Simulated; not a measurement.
# IrAl, HSE06: a self-consistent calculation at fixed positions

Program: an electronic-structure code (development build), plane waves with its own PAW datasets. The cell is a known structure type with other elements put in, at an estimated volume. It was generated, and needn't be a real material.

## Input

Lengths are in Å, energies in eV and positions fractional. Keys for the starting density, mixing and convergence are left out.

```yaml
crystal:
  lattice:
    - [2.995601, 0.0, 0.0]
    - [0.0, 2.995601, 0.0]
    - [0.0, 0.0, 2.995601]
  atoms:
    - { symbol: Ir, position: [0.0, 0.0, 0.0] }
    - { symbol: Al, position: [0.5, 0.5, 0.5] }
kpoints:
  mp_grid: { grid: [4, 4, 4], shift: [0, 0, 0] }
magnetization:
  spin_polarized: false
scf:
  occupations: { method: gaussian, width: 0.0191 }
hamiltonian:
  pseudopotentials: { kind: paw }
  xc: hse06
basis:
  ecutwfc: 420
```

## Result

The hybrid ran on the mesh above. Its free energy and density were then corrected to a 6×6×6 mesh, by adding the change that a PBE run showed between the two meshes.

- Free energy: -12477.0545 eV per cell, -6238.5273 eV per atom (its zero depends on the PAW datasets)
- Valence electrons: 20
- k-points at the start of the run: 10
- Spin: not polarised

Electrons near each atom are the smooth valence density's integral over a sphere (radii in Å: Ir 1.40, Al 1.40). The spheres may overlap, only waves up to 11 Å⁻¹ are summed, and the values aren't ionic charges.

| Atom | Electrons |
|---|---|
| Ir 1 | 16.21 |
| Al 2 | 2.72 |

Long-wave Fourier components of the smooth valence density, as its integral over the cell times exp(-iG·r), in electrons:

| h k l | d, Å | Re | Im |
|---|---|---|---|
| 0 0 1 | 2.996 | 9.43 | 0.00 |
| 0 1 0 | 2.996 | 9.43 | 0.00 |
| 1 0 0 | 2.996 | 9.43 | 0.00 |
| 0 1 1 | 2.118 | 6.12 | 0.00 |
| 0 1 -1 | 2.118 | 6.12 | 0.00 |
| 1 0 1 | 2.118 | 6.12 | 0.00 |
| 1 0 -1 | 2.118 | 6.12 | 0.00 |
| 1 1 0 | 2.118 | 6.12 | 0.00 |
| 1 -1 0 | 2.118 | 6.12 | 0.00 |
| 1 1 1 | 1.730 | 4.36 | 0.00 |
| 1 1 -1 | 1.730 | 4.36 | 0.00 |
| 1 -1 1 | 1.730 | 4.36 | 0.00 |
| 1 -1 -1 | 1.730 | 4.36 | 0.00 |
| 0 0 2 | 1.498 | 2.66 | 0.00 |

This state isn't known to be the ground state.
